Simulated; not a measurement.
# CeGa3, PBE: a self-consistent calculation at fixed positions

Program: an electronic-structure code (development build), plane waves with its own PAW datasets. The cell is a crystal's, with a point defect. It was generated, and needn't be a real material.

## Input

Lengths are in Å, energies in eV and positions fractional. Keys for the starting density, mixing and convergence are left out.

```yaml
crystal:
  lattice:
    - [0.001288, 4.400791, -0.001298]
    - [4.401539, 0.001288, -0.009932]
    - [2.213612, 2.202633, -5.409568]
  atoms:
    - { symbol: Ce, position: [0.145921, 0.134412, 0.780766] }
    - { symbol: Ga, position: [0.892074, 0.375621, 0.187582] }
    - { symbol: Ga, position: [0.308098, 0.840415, 0.250496] }
    - { symbol: Ga, position: [0.804582, 0.739499, 0.494683] }
kpoints:
  mp_grid: { grid: [5, 5, 4], shift: [0.5, 0.0, 0.5] }
magnetization:
  spin_polarized: false
scf:
  occupations: { method: fermi_dirac }
  lower_state_search: "off"
hamiltonian:
  pseudopotentials: { kind: paw }
  xc: pbe
basis:
  ecutwfc: 420
```

## Result

- Free energy: -17924.7359 eV per cell, -4481.1840 eV per atom (its zero depends on the PAW datasets)
- Energy extrapolated to zero smearing: -17924.5919 eV per cell
- Valence electrons: 51
- k-points at the start of the run: 50
- Spin: not polarised

Electrons near each atom are the smooth valence density's integral over a sphere (radii in Å: Ce 1.40, Ga 1.40). The spheres may overlap, only waves up to 11 Å⁻¹ are summed, and the values aren't ionic charges.

| Atom | Electrons |
|---|---|
| Ce 1 | 9.23 |
| Ga 2 | 11.85 |
| Ga 3 | 12.10 |
| Ga 4 | 12.17 |

Long-wave Fourier components of the smooth valence density, as its integral over the cell times exp(-iG·r), in electrons:

| h k l | d, Å | Re | Im |
|---|---|---|---|
| 0 0 1 | 5.404 | -5.35 | -13.9 |
| 0 1 1 | 4.083 | 6.06 | -8.68 |
| 1 0 1 | 4.077 | 2.29 | -8.25 |
| 1 0 0 | 4.075 | 12.1 | 1.25 |
| 0 1 0 | 4.070 | 1.97 | 6.86 |
| 1 1 1 | 3.113 | -2.91 | -12.2 |
| 1 -1 0 | 3.111 | -4.99 | -4.95 |
| 0 1 2 | 2.794 | -7.22 | 13.7 |
| 1 0 2 | 2.788 | 3.54 | 11.7 |
| 1 0 -1 | 2.787 | -0.17 | -5.77 |
| 0 1 -1 | 2.782 | -6.15 | -15.2 |
| 0 0 2 | 2.702 | -9.25 | -4.02 |
| 1 1 2 | 2.702 | -16.7 | 18.4 |
| 1 -1 -1 | 2.700 | -9.49 | -15.9 |

This state isn't known to be the ground state.
